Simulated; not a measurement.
# Pt3, r2SCAN: a self-consistent calculation at fixed positions

Program: an electronic-structure code (development build), plane waves with its own PAW datasets. The cell is a crystal's, with a point defect. It was generated, and needn't be a real material.

## Input

Lengths are in Å, energies in eV and positions fractional. Keys for the starting density, mixing and convergence are left out.

```yaml
crystal:
  lattice:
    - [4.018925, -0.003018, 0.001175]
    - [-0.003018, 4.004428, 0.006663]
    - [0.001175, 0.006663, 4.001897]
  atoms:
    - { symbol: Pt, position: [0.93411, 0.488035, 0.566129] }
    - { symbol: Pt, position: [0.510182, 0.909547, 0.532342] }
    - { symbol: Pt, position: [0.536417, 0.480477, 0.949854] }
kpoints:
  mp_grid: { grid: [5, 5, 5], shift: [0.0, 0.0, 0.5] }
magnetization:
  spin_polarized: false
scf:
  occupations: { method: fermi_dirac }
  lower_state_search: "off"
hamiltonian:
  pseudopotentials: { kind: paw }
  xc: r2scan
basis:
  ecutwfc: 500
```

## Result

- Free energy: -37606.6562 eV per cell, -12535.5521 eV per atom (its zero depends on the PAW datasets)
- Energy extrapolated to zero smearing: -37606.6003 eV per cell
- Valence electrons: 54
- k-points at the start of the run: 63
- Spin: not polarised

Electrons near each atom are the smooth valence density's integral over a sphere (radii in Å: Pt 1.40). The spheres may overlap, only waves up to 11 Å⁻¹ are summed, and the values aren't ionic charges.

| Atom | Electrons |
|---|---|
| Pt 1 | 17.21 |
| Pt 2 | 17.03 |
| Pt 3 | 17.22 |

Long-wave Fourier components of the smooth valence density, as its integral over the cell times exp(-iG·r), in electrons:

| h k l | d, Å | Re | Im |
|---|---|---|---|
| 1 0 0 | 4.019 | -14.1 | 9.31 |
| 0 1 0 | 4.004 | -15.2 | 4.61 |
| 0 0 1 | 4.002 | -12.5 | 12.3 |
| 1 -1 0 | 2.839 | -8.28 | -0.90 |
| 1 0 1 | 2.837 | -10.5 | -3.72 |
| 0 1 1 | 2.835 | -9.12 | -11.5 |
| 1 0 -1 | 2.835 | -5.51 | -0.82 |
| 1 1 0 | 2.834 | -7.73 | -10.9 |
| 0 1 -1 | 2.826 | -8.29 | -0.32 |
| 1 -1 -1 | 2.317 | 19.5 | -2.79 |
| 1 1 1 | 2.316 | 23.4 | 4.61 |
| 1 -1 1 | 2.313 | 21.4 | -6.91 |
| 1 1 -1 | 2.310 | 18.4 | 8.21 |
| 2 0 0 | 2.010 | 16.5 | 1.17 |

This state isn't known to be the ground state.
